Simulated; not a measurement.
# SiF6N2, PBE: a self-consistent calculation at fixed positions

Program: an electronic-structure code (development build), plane waves with its own PAW datasets. The cell is strained, with displaced atoms. It was generated, and needn't be a real material.

## Input

Lengths are in Å, energies in eV and positions fractional. Keys for the starting density, mixing and convergence are left out.

```yaml
crystal:
  lattice:
    - [5.628204, 0.074949, -0.00055]
    - [-2.749194, 4.8544, 0.08614]
    - [-0.000455, 0.082107, 4.749353]
  atoms:
    - { symbol: Si, position: [0.999326, 0.995267, 0.988662] }
    - { symbol: F, position: [0.154901, 0.871966, 0.216477] }
    - { symbol: F, position: [0.153445, 0.282694, 0.204646] }
    - { symbol: F, position: [0.744503, 0.859365, 0.199587] }
    - { symbol: F, position: [0.869029, 0.137773, 0.776797] }
    - { symbol: F, position: [0.269863, 0.137896, 0.797161] }
    - { symbol: F, position: [0.882272, 0.728859, 0.825426] }
    - { symbol: "N", position: [0.325455, 0.670342, 0.228631] }
    - { symbol: "N", position: [0.665634, 0.333705, 0.77629] }
kpoints:
  mp_grid: { grid: [4, 4, 4], shift: [0.5, 0.0, 0.0] }
magnetization:
  spin_polarized: false
scf:
  occupations: { method: fermi_dirac }
  lower_state_search: "off"
hamiltonian:
  pseudopotentials: { kind: paw }
  xc: pbe
basis:
  ecutwfc: 420
```

## Result

- Free energy: -6240.8974 eV per cell, -693.4330 eV per atom (its zero depends on the PAW datasets)
- Energy extrapolated to zero smearing: -6240.7857 eV per cell
- Valence electrons: 56
- k-points at the start of the run: 32
- Spin: not polarised

Electrons near each atom are the smooth valence density's integral over a sphere (radii in Å: Si 1.40, F 0.96, N 1.02). The spheres may overlap, only waves up to 11 Å⁻¹ are summed, and the values aren't ionic charges.

| Atom | Electrons |
|---|---|
| Si 1 | 9.51 |
| F 2 | 6.72 |
| F 3 | 6.69 |
| F 4 | 6.80 |
| F 5 | 6.75 |
| F 6 | 6.79 |
| F 7 | 6.84 |
| N 8 | 4.02 |
| N 9 | 3.99 |

Long-wave Fourier components of the smooth valence density, as its integral over the cell times exp(-iG·r), in electrons:

| h k l | d, Å | Re | Im |
|---|---|---|---|
| 1 0 0 | 4.934 | 13.4 | -1.54 |
| 0 1 0 | 4.888 | 12.7 | 0.01 |
| 1 -1 0 | 4.822 | 12.9 | -1.21 |
| 0 0 1 | 4.747 | 14.1 | -0.24 |
| 0 1 1 | 3.466 | 15.8 | 1.60 |
| 1 0 1 | 3.450 | -6.92 | 1.21 |
| 1 -1 -1 | 3.413 | -4.94 | -0.93 |
| 1 0 -1 | 3.393 | 16.0 | -0.42 |
| 1 -1 1 | 3.353 | 15.6 | -1.84 |
| 0 1 -1 | 3.348 | -8.15 | 0.88 |
| 1 1 0 | 2.853 | -0.31 | 0.71 |
| 2 -1 0 | 2.813 | 0.05 | 0.32 |
| 1 -2 0 | 2.788 | -0.81 | 0.08 |
| 1 1 1 | 2.479 | -2.09 | 1.81 |

This state isn't known to be the ground state.
